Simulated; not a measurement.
# SO2Pr2, PBEsol: a self-consistent calculation at fixed positions

Program: an electronic-structure code (development build), plane waves with its own PAW datasets. The cell is a known structure type with other elements put in, at an estimated volume. It was generated, and needn't be a real material.

## Input

Lengths are in Å, energies in eV and positions fractional. Keys for the starting density, mixing and convergence are left out.

```yaml
crystal:
  lattice:
    - [1.957286, 3.390115, 0.0]
    - [-1.957286, 3.390115, 0.0]
    - [0.0, 0.0, 6.753525]
  atoms:
    - { symbol: S, position: [0.0, 0.0, 0.0] }
    - { symbol: O, position: [0.3333, 0.3334, 0.64] }
    - { symbol: O, position: [0.6667, 0.6666, 0.36] }
    - { symbol: Pr, position: [0.3333, 0.3334, 0.29], spin: 2, spin_axis: [1.0, 0.0, 0.0] }
    - { symbol: Pr, position: [0.6667, 0.6666, 0.71], spin: 2, spin_axis: [-0.5, 0.86602, 0.0] }
kpoints:
  mp_grid: { grid: [5, 5, 3], shift: [0.0, 0.0, 0.0] }
magnetization:
  noncollinear: true
  spin_orbit: false
scf:
  occupations: { method: fermi_dirac, width: 0.0838 }
hamiltonian:
  pseudopotentials: { kind: paw }
  xc: pbesol
basis:
  ecutwfc: 420
```

## Result

- Free energy: -15699.8793 eV per cell, -3139.9759 eV per atom (its zero depends on the PAW datasets)
- Energy extrapolated to zero smearing: -15699.7241 eV per cell
- Valence electrons: 44
- k-points at the start of the run: 24
- Spin: spinor wavefunctions
- Total spin moment of the cell: about (2.0, 3.5, 0.0) μB

Electrons near each atom are the smooth valence density's integral over a sphere (radii in Å: S 1.32, O 0.95, Pr 1.40). The spheres may overlap, only waves up to 11 Å⁻¹ are summed, and the values aren't ionic charges. The spin moments are the program's own, under a smooth weight round each atom that overlaps its neighbours', so an atom can show some of a neighbour's spin and they needn't add up to the total.

| Atom | Electrons | Spin moment (x, y, z), μB |
|---|---|---|
| S 1 | 5.35 | -0.02, -0.03, 0.00 |
| O 2 | 5.69 | 0.02, 0.03, 0.00 |
| O 3 | 5.69 | 0.02, 0.03, 0.00 |
| Pr 4 | 10.54 | 0.90, 1.56, 0.00 |
| Pr 5 | 10.54 | 0.90, 1.56, 0.00 |

Long-wave Fourier components of the smooth valence density, as its integral over the cell times exp(-iG·r), in electrons:

| h k l | d, Å | Re | Im |
|---|---|---|---|
| 0 0 1 | 6.753 | -7.37 | 0.00 |
| 0 1 0 | 3.390 | -8.26 | 0.00 |
| 1 0 0 | 3.390 | -8.25 | 0.00 |
| 1 1 0 | 3.390 | -8.25 | 0.00 |
| 0 0 2 | 3.377 | -10.1 | 0.00 |
| 0 1 1 | 3.030 | 3.59 | 0.00 |
| 0 1 -1 | 3.030 | 10.6 | 0.00 |
| 1 0 1 | 3.030 | 3.58 | 0.00 |
| 1 0 -1 | 3.030 | 10.6 | 0.00 |
| 1 1 1 | 3.030 | 10.6 | 0.00 |
| 1 1 -1 | 3.030 | 3.58 | 0.00 |
| 0 1 2 | 2.392 | 2.44 | 0.00 |
| 0 1 -2 | 2.392 | 8.72 | 0.00 |
| 1 0 2 | 2.392 | 2.43 | 0.00 |

This state isn't known to be the ground state. An open f shell has many self-consistent states, and a run often ends in a higher one.
